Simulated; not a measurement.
# Pd2Sb2, r2SCAN with spin-orbit coupling: a self-consistent calculation at fixed positions

Program: an electronic-structure code (development build), plane waves with its own PAW datasets. The cell is a known structure type with other elements put in, at an estimated volume. It was generated, and needn't be a real material.

## Input

Lengths are in Å, energies in eV and positions fractional. Keys for the starting density, mixing and convergence are left out.

```yaml
crystal:
  lattice:
    - [4.128348, 0.0, 0.0]
    - [-2.064174, 3.575258, 0.0]
    - [0.0, 0.0, 5.385894]
  atoms:
    - { symbol: Pd, position: [0.0, 0.0, 0.0] }
    - { symbol: Pd, position: [0.0, 0.0, 0.5] }
    - { symbol: Sb, position: [0.3333, 0.6667, 0.25] }
    - { symbol: Sb, position: [0.6666, 0.3333, 0.75] }
kpoints:
  mp_grid: { grid: [5, 5, 4], shift: [0.0, 0.0, 0.0] }
magnetization:
  noncollinear: true
  spin_orbit: true
scf:
  occupations: { method: fermi_dirac, width: 0.093 }
hamiltonian:
  pseudopotentials: { kind: paw_fr }
  xc: r2scan
basis:
  ecutwfc: 500
```

## Result

- Free energy: -26935.2147 eV per cell, -6733.8037 eV per atom (its zero depends on the PAW datasets)
- Energy extrapolated to zero smearing: -26935.1883 eV per cell
- Valence electrons: 66
- k-points at the start of the run: 27
- Spin: spinor wavefunctions, with every site's spin moment under 0.01 μB

Electrons near each atom are the smooth valence density's integral over a sphere (radii in Å: Pd 1.40, Sb 1.40). The spheres may overlap, only waves up to 11 Å⁻¹ are summed, and the values aren't ionic charges.

| Atom | Electrons |
|---|---|
| Pd 1 | 17.52 |
| Pd 2 | 17.52 |
| Sb 3 | 13.15 |
| Sb 4 | 13.15 |

Long-wave Fourier components of the smooth valence density, as its integral over the cell times exp(-iG·r), in electrons:

| h k l | d, Å | Re | Im |
|---|---|---|---|
| 0 1 0 | 3.575 | 16.2 | 0.00 |
| 1 0 0 | 3.575 | 16.2 | 0.00 |
| 1 -1 0 | 3.575 | 16.2 | 0.00 |
| 0 1 1 | 2.979 | 15.2 | 0.00 |
| 0 1 -1 | 2.979 | -15.2 | 0.00 |
| 1 0 1 | 2.979 | -15.2 | 0.00 |
| 1 0 -1 | 2.979 | 15.2 | 0.00 |
| 1 -1 1 | 2.979 | 15.2 | 0.00 |
| 1 -1 -1 | 2.979 | -15.2 | 0.00 |
| 0 0 2 | 2.693 | 5.19 | 0.00 |
| 0 1 2 | 2.151 | 22.8 | 0.00 |
| 0 1 -2 | 2.151 | 22.8 | 0.00 |
| 1 0 2 | 2.151 | 22.8 | 0.00 |
| 1 0 -2 | 2.151 | 22.8 | 0.00 |

This state isn't known to be the ground state.
